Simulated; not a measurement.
# Rh8Si4, PBE: a self-consistent calculation at fixed positions

Program: an electronic-structure code (development build), plane waves with its own PAW datasets. The cell is a known structure type with other elements put in, then strained and with its atoms displaced. It was generated, and needn't be a real material.

## Input

Lengths are in Å, energies in eV and positions fractional. Keys for the starting density, mixing and convergence are left out.

```yaml
crystal:
  lattice:
    - [5.836598, -0.039162, -0.043218]
    - [-0.028757, 4.460477, -0.003066]
    - [-0.059326, -0.005732, 7.925713]
  atoms:
    - { symbol: Rh, position: [0.192454, 0.32313, 0.573749] }
    - { symbol: Rh, position: [0.284138, 0.75995, 0.095732] }
    - { symbol: Rh, position: [0.673438, 0.216299, 0.950193] }
    - { symbol: Rh, position: [0.804838, 0.791514, 0.444392] }
    - { symbol: Rh, position: [0.01719, 0.249583, 0.207935] }
    - { symbol: Rh, position: [0.443275, 0.77267, 0.700798] }
    - { symbol: Rh, position: [0.532085, 0.285877, 0.324227] }
    - { symbol: Rh, position: [0.00353, 0.694327, 0.793815] }
    - { symbol: Si, position: [0.658657, 0.286883, 0.602164] }
    - { symbol: Si, position: [0.719859, 0.706915, 0.104633] }
    - { symbol: Si, position: [0.214869, 0.201951, 0.932461] }
    - { symbol: Si, position: [0.222945, 0.7592, 0.387499] }
kpoints:
  mp_grid: { grid: [3, 4, 3], shift: [0.5, 0.5, 0.5] }
magnetization:
  spin_polarized: false
scf:
  occupations: { method: methfessel_paxton, width: 0.0349 }
  lower_state_search: "off"
hamiltonian:
  pseudopotentials: { kind: paw }
  xc: pbe
basis:
  ecutwfc: 420
```

## Result

- Free energy: -53768.1054 eV per cell, -4480.6755 eV per atom (its zero depends on the PAW datasets)
- Energy extrapolated to zero smearing: -53768.1052 eV per cell
- Valence electrons: 152
- k-points at the start of the run: 18
- Spin: not polarised

Electrons near each atom are the smooth valence density's integral over a sphere (radii in Å: Rh 1.40, Si 1.40). The spheres may overlap, only waves up to 11 Å⁻¹ are summed, and the values aren't ionic charges.

| Atom | Electrons |
|---|---|
| Rh 1 | 16.12 |
| Rh 2 | 16.27 |
| Rh 3 | 16.05 |
| Rh 4 | 16.06 |
| Rh 5 | 16.03 |
| Rh 6 | 16.04 |
| Rh 7 | 16.11 |
| Rh 8 | 15.96 |
| Si 9 | 3.30 |
| Si 10 | 3.14 |
| Si 11 | 3.24 |
| Si 12 | 3.38 |

Long-wave Fourier components of the smooth valence density, as its integral over the cell times exp(-iG·r), in electrons:

| h k l | d, Å | Re | Im |
|---|---|---|---|
| 0 0 1 | 7.925 | -3.96 | -2.37 |
| 1 0 0 | 5.836 | 0.41 | -5.80 |
| 1 0 -1 | 4.733 | -3.48 | -0.01 |
| 1 0 1 | 4.666 | 5.37 | -0.95 |
| 0 1 0 | 4.460 | -4.89 | 0.67 |
| 0 0 2 | 3.962 | -4.99 | -3.72 |
| 0 1 -1 | 3.889 | 27.8 | 1.83 |
| 0 1 1 | 3.884 | -17.5 | -4.29 |
| 1 -1 0 | 3.566 | -11.5 | 4.03 |
| 1 1 0 | 3.521 | 1.71 | 10.3 |
| 1 0 -2 | 3.301 | 28.3 | 11.6 |
| 1 -1 -1 | 3.262 | -32.5 | 2.96 |
| 1 0 2 | 3.256 | -36.1 | 6.03 |
| 1 -1 1 | 3.243 | -33.2 | -13.1 |

This state isn't known to be the ground state.
